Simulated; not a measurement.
# Ir3CeC2, PBEsol with spin-orbit coupling: a self-consistent calculation at fixed positions

Program: an electronic-structure code (development build), plane waves with its own PAW datasets. The cell is a known structure type with other elements put in, at an estimated volume. It was generated, and needn't be a real material.

## Input

Lengths are in Å, energies in eV and positions fractional. Keys for the starting density, mixing and convergence are left out.

```yaml
crystal:
  lattice:
    - [5.16904713, 0.0, 0.0]
    - [-2.58452357, 4.4765293, 0.0]
    - [0.0, 0.0, 3.61317143]
  atoms:
    - { symbol: Ir, position: [0.5, 0.0, 0.5], spin: 1, spin_axis: [0.0, 0.0, 1.0] }
    - { symbol: Ir, position: [0.5, 0.5, 0.5], spin: 1, spin_axis: [0.0, 0.0, 1.0] }
    - { symbol: Ir, position: [0.0, 0.5, 0.5], spin: 1, spin_axis: [0.0, 0.0, 1.0] }
    - { symbol: Ce, position: [0.0, 0.0, 0.0], spin: 1, spin_axis: [0.0, 0.0, 1.0] }
    - { symbol: C, position: [0.3333, 0.6667, 0.0] }
    - { symbol: C, position: [0.6666, 0.3333, 0.0] }
kpoints:
  mp_grid: { grid: [4, 4, 5], shift: [0.0, 0.0, 0.5] }
magnetization:
  noncollinear: true
  spin_orbit: true
scf:
  occupations: { method: fermi_dirac }
hamiltonian:
  pseudopotentials: { kind: paw_fr }
  xc: pbesol
total_charge: 1
basis:
  ecutwfc: 420
```

## Result

- Free energy: -42492.2530 eV per cell, -7082.0422 eV per atom (its zero depends on the PAW datasets)
- Energy extrapolated to zero smearing: -42492.1629 eV per cell
- Valence electrons: 70
- k-points at the start of the run: 30
- Spin: spinor wavefunctions, with every site's spin moment under 0.01 μB

Electrons near each atom are the smooth valence density's integral over a sphere (radii in Å: Ir 1.40, Ce 1.40, C 1.06). The spheres may overlap, only waves up to 11 Å⁻¹ are summed, and the values aren't ionic charges.

| Atom | Electrons |
|---|---|
| Ir 1 | 16.12 |
| Ir 2 | 16.12 |
| Ir 3 | 16.12 |
| Ce 4 | 9.22 |
| C 5 | 3.47 |
| C 6 | 3.47 |

Long-wave Fourier components of the smooth valence density, as its integral over the cell times exp(-iG·r), in electrons:

| h k l | d, Å | Re | Im |
|---|---|---|---|
| 0 1 0 | 4.476 | -8.65 | 0.00 |
| 1 0 0 | 4.476 | -8.65 | 0.00 |
| 1 -1 0 | 4.476 | -8.65 | 0.00 |
| 0 0 1 | 3.613 | -23.4 | 0.00 |
| 0 1 1 | 2.812 | 11.1 | 0.00 |
| 0 1 -1 | 2.812 | 11.1 | 0.00 |
| 1 0 1 | 2.812 | 11.1 | 0.00 |
| 1 0 -1 | 2.812 | 11.1 | 0.00 |
| 1 -1 1 | 2.812 | 11.1 | 0.00 |
| 1 -1 -1 | 2.812 | 11.1 | 0.00 |
| 1 1 0 | 2.584 | -1.61 | 0.00 |
| 1 -2 0 | 2.584 | -1.61 | 0.00 |
| 2 -1 0 | 2.584 | -1.61 | 0.00 |
| 0 2 0 | 2.238 | 21.3 | 0.00 |

This state isn't known to be the ground state. An open f shell has many self-consistent states, and a run often ends in a higher one.
